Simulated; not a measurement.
# InEr, a composed functional: a self-consistent calculation at fixed positions

Program: an electronic-structure code (development build), plane waves with its own PAW datasets. The cell is a known structure type with other elements put in, at an estimated volume. It was generated, and needn't be a real material.

## Input

Lengths are in Å, energies in eV and positions fractional. Keys for the starting density, mixing and convergence are left out.

```yaml
crystal:
  lattice:
    - [0.0, 2.988217, 2.988217]
    - [2.988217, 0.0, 2.988217]
    - [2.988217, 2.988217, 0.0]
  atoms:
    - { symbol: In, position: [0.0, 0.0, 0.0] }
    - { symbol: Er, position: [0.5, 0.5, 0.5] }
kpoints:
  mp_grid: { grid: [5, 5, 5], shift: [0.0, 0.0, 0.0] }
magnetization:
  spin_polarized: false
scf:
  occupations: { method: fermi_dirac }
  lower_state_search: standard
hamiltonian:
  pseudopotentials: { kind: paw }
  xc: { exchange: r2scan, correlation: pbesol }
basis:
  ecutwfc: 500
```

## Result

- Free energy: -17728.6862 eV per cell, -8864.3431 eV per atom (its zero depends on the PAW datasets)
- Energy extrapolated to zero smearing: -17728.4858 eV per cell
- Valence electrons: 35
- k-points at the start of the run: 63 (the crystal's symmetry wasn't imposed)
- Spin: not polarised

Electrons near each atom are the smooth valence density's integral over a sphere (radii in Å: In 1.40, Er 1.40). The spheres may overlap, only waves up to 11 Å⁻¹ are summed, and the values aren't ionic charges.

| Atom | Electrons |
|---|---|
| In 1 | 11.66 |
| Er 2 | 20.01 |

Long-wave Fourier components of the smooth valence density, as its integral over the cell times exp(-iG·r), in electrons:

| h k l | d, Å | Re | Im |
|---|---|---|---|
| 0 0 1 | 3.450 | -7.27 | 0.00 |
| 0 1 0 | 3.450 | -7.28 | 0.00 |
| 1 0 0 | 3.450 | -7.27 | 0.00 |
| 1 1 1 | 3.450 | -7.27 | 0.00 |
| 0 1 1 | 2.988 | 21.9 | 0.00 |
| 1 0 1 | 2.988 | 21.9 | 0.00 |
| 1 1 0 | 2.988 | 21.9 | 0.00 |
| 0 1 -1 | 2.113 | 16.1 | 0.00 |
| 1 0 -1 | 2.113 | 16.1 | 0.00 |
| 1 1 2 | 2.113 | 16.1 | 0.00 |
| 1 -1 0 | 2.113 | 16.1 | 0.00 |
| 1 2 1 | 2.113 | 16.1 | 0.00 |
| 2 1 1 | 2.113 | 16.1 | 0.00 |
| 0 1 2 | 1.802 | -5.04 | 0.00 |

This state isn't known to be the ground state.
